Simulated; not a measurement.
# Pt, PBE: a self-consistent calculation at fixed positions

Program: an electronic-structure code (development build), plane waves with its own PAW datasets. The system is an isolated atom, molecule or cluster in a periodic box.

## Input

Lengths are in Å, energies in eV and positions fractional. Keys for the starting density, mixing and convergence are left out.

```yaml
crystal:
  lattice:
    - [10.322629, 0.0, 0.0]
    - [0.0, 10.322629, 0.0]
    - [0.0, 0.0, 10.322629]
  atoms:
    - { symbol: Pt, position: [0.5, 0.5, 0.5], spin: 2.0 }
kpoints:
  mp_grid: { grid: [1, 1, 1], shift: [0.0, 0.0, 0.0] }
magnetization:
  spin_polarized: true
scf:
  occupations: { method: fermi_dirac, width: 0.0545 }
hamiltonian:
  pseudopotentials: { kind: paw }
  xc: pbe
basis:
  ecutwfc: 420
```

## Result

- Free energy: -12517.5507 eV per cell, -12517.5507 eV per atom (its zero depends on the PAW datasets)
- Energy extrapolated to zero smearing: -12517.5104 eV per cell
- Valence electrons: 18
- k-points at the start of the run: 1 (the crystal's symmetry wasn't imposed)
- Spin: collinear
- Total spin moment of the cell: about 2.0 μB

Electrons near each atom are the smooth valence density's integral over a sphere (radii in Å: Pt 1.40). The spheres may overlap, only waves up to 11 Å⁻¹ are summed, and the values aren't ionic charges. The spin moments are the program's own, from other spheres that don't overlap.

| Atom | Electrons | Spin moment, μB |
|---|---|---|
| Pt 1 | 16.45 | 2.00 |

Long-wave Fourier components of the smooth valence density, as its integral over the cell times exp(-iG·r), in electrons:

| h k l | d, Å | Re | Im |
|---|---|---|---|
| 0 0 1 | 10.323 | -17.1 | 0.00 |
| 0 1 0 | 10.323 | -17.1 | 0.00 |
| 1 0 0 | 10.323 | -17.1 | 0.00 |
| 0 1 1 | 7.299 | 16.4 | 0.00 |
| 0 1 -1 | 7.299 | 16.4 | 0.00 |
| 1 0 1 | 7.299 | 16.4 | 0.00 |
| 1 0 -1 | 7.299 | 16.4 | 0.00 |
| 1 1 0 | 7.299 | 16.4 | 0.00 |
| 1 -1 0 | 7.299 | 16.4 | 0.00 |
| 1 1 1 | 5.960 | -15.6 | 0.00 |
| 1 1 -1 | 5.960 | -15.6 | 0.00 |
| 1 -1 1 | 5.960 | -15.6 | 0.00 |
| 1 -1 -1 | 5.960 | -15.6 | 0.00 |
| 0 0 2 | 5.161 | 15.0 | 0.00 |

This state isn't known to be the ground state.
